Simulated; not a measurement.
# Au4As4Na4, PBE: a self-consistent calculation at fixed positions

Program: an electronic-structure code (development build), plane waves with its own PAW datasets. The cell is a known structure type with other elements put in, then strained and with its atoms displaced. It was generated, and needn't be a real material.

## Input

Lengths are in Å, energies in eV and positions fractional. Keys for the starting density, mixing and convergence are left out.

```yaml
crystal:
  lattice:
    - [7.453406, 0.047674, -0.053106]
    - [0.051576, 8.035037, 0.19541]
    - [-0.032179, 0.109447, 4.574167]
  atoms:
    - { symbol: Au, position: [0.207532, 0.357474, 0.25441] }
    - { symbol: Au, position: [0.836292, 0.665572, 0.814908] }
    - { symbol: Au, position: [0.712816, 0.118774, 0.238088] }
    - { symbol: Au, position: [0.321869, 0.85968, 0.728467] }
    - { symbol: As, position: [0.346038, 0.063716, 0.305584] }
    - { symbol: As, position: [0.673031, 0.958233, 0.72771] }
    - { symbol: As, position: [0.838736, 0.438889, 0.194221] }
    - { symbol: As, position: [0.175437, 0.555947, 0.741635] }
    - { symbol: Na, position: [0.519537, 0.660544, 0.263277] }
    - { symbol: Na, position: [0.519937, 0.339381, 0.774465] }
    - { symbol: Na, position: [0.004134, 0.835528, 0.247118] }
    - { symbol: Na, position: [0.984038, 0.200387, 0.749058] }
kpoints:
  mp_grid: { grid: [3, 3, 4], shift: [0.5, 0.5, 0.0] }
magnetization:
  spin_polarized: false
scf:
  occupations: { method: fermi_dirac }
  lower_state_search: "off"
hamiltonian:
  pseudopotentials: { kind: paw }
  xc: pbe
basis:
  ecutwfc: 420
```

## Result

- Free energy: -77970.1710 eV per cell, -6497.5143 eV per atom (its zero depends on the PAW datasets)
- Energy extrapolated to zero smearing: -77970.0642 eV per cell
- Valence electrons: 172
- k-points at the start of the run: 19
- Spin: not polarised

Electrons near each atom are the smooth valence density's integral over a sphere (radii in Å: Au 1.40, As 1.40, Na 1.40). The spheres may overlap, only waves up to 11 Å⁻¹ are summed, and the values aren't ionic charges.

| Atom | Electrons |
|---|---|
| Au 1 | 17.80 |
| Au 2 | 17.89 |
| Au 3 | 17.85 |
| Au 4 | 17.83 |
| As 5 | 13.95 |
| As 6 | 13.97 |
| As 7 | 13.96 |
| As 8 | 13.87 |
| Na 9 | 8.24 |
| Na 10 | 8.25 |
| Na 11 | 8.28 |
| Na 12 | 8.28 |

Long-wave Fourier components of the smooth valence density, as its integral over the cell times exp(-iG·r), in electrons:

| h k l | d, Å | Re | Im |
|---|---|---|---|
| 0 1 0 | 8.027 | 2.41 | 0.03 |
| 1 0 0 | 7.452 | 1.35 | 2.33 |
| 1 1 0 | 5.498 | -24.3 | 7.11 |
| 1 -1 0 | 5.426 | -23.6 | 5.05 |
| 0 0 1 | 4.570 | 3.01 | -0.08 |
| 0 1 1 | 4.057 | -45.1 | 0.77 |
| 0 2 0 | 4.014 | 8.02 | 1.48 |
| 1 0 -1 | 3.921 | 6.59 | 13.3 |
| 0 1 -1 | 3.891 | 20.8 | 1.40 |
| 1 0 1 | 3.870 | 8.74 | 14.1 |
| 2 0 0 | 3.726 | -33.3 | 9.71 |
| 1 -1 -1 | 3.572 | 5.62 | 1.29 |
| 1 2 0 | 3.554 | 16.4 | 0.39 |
| 1 1 1 | 3.554 | -6.49 | 1.83 |

This state isn't known to be the ground state.
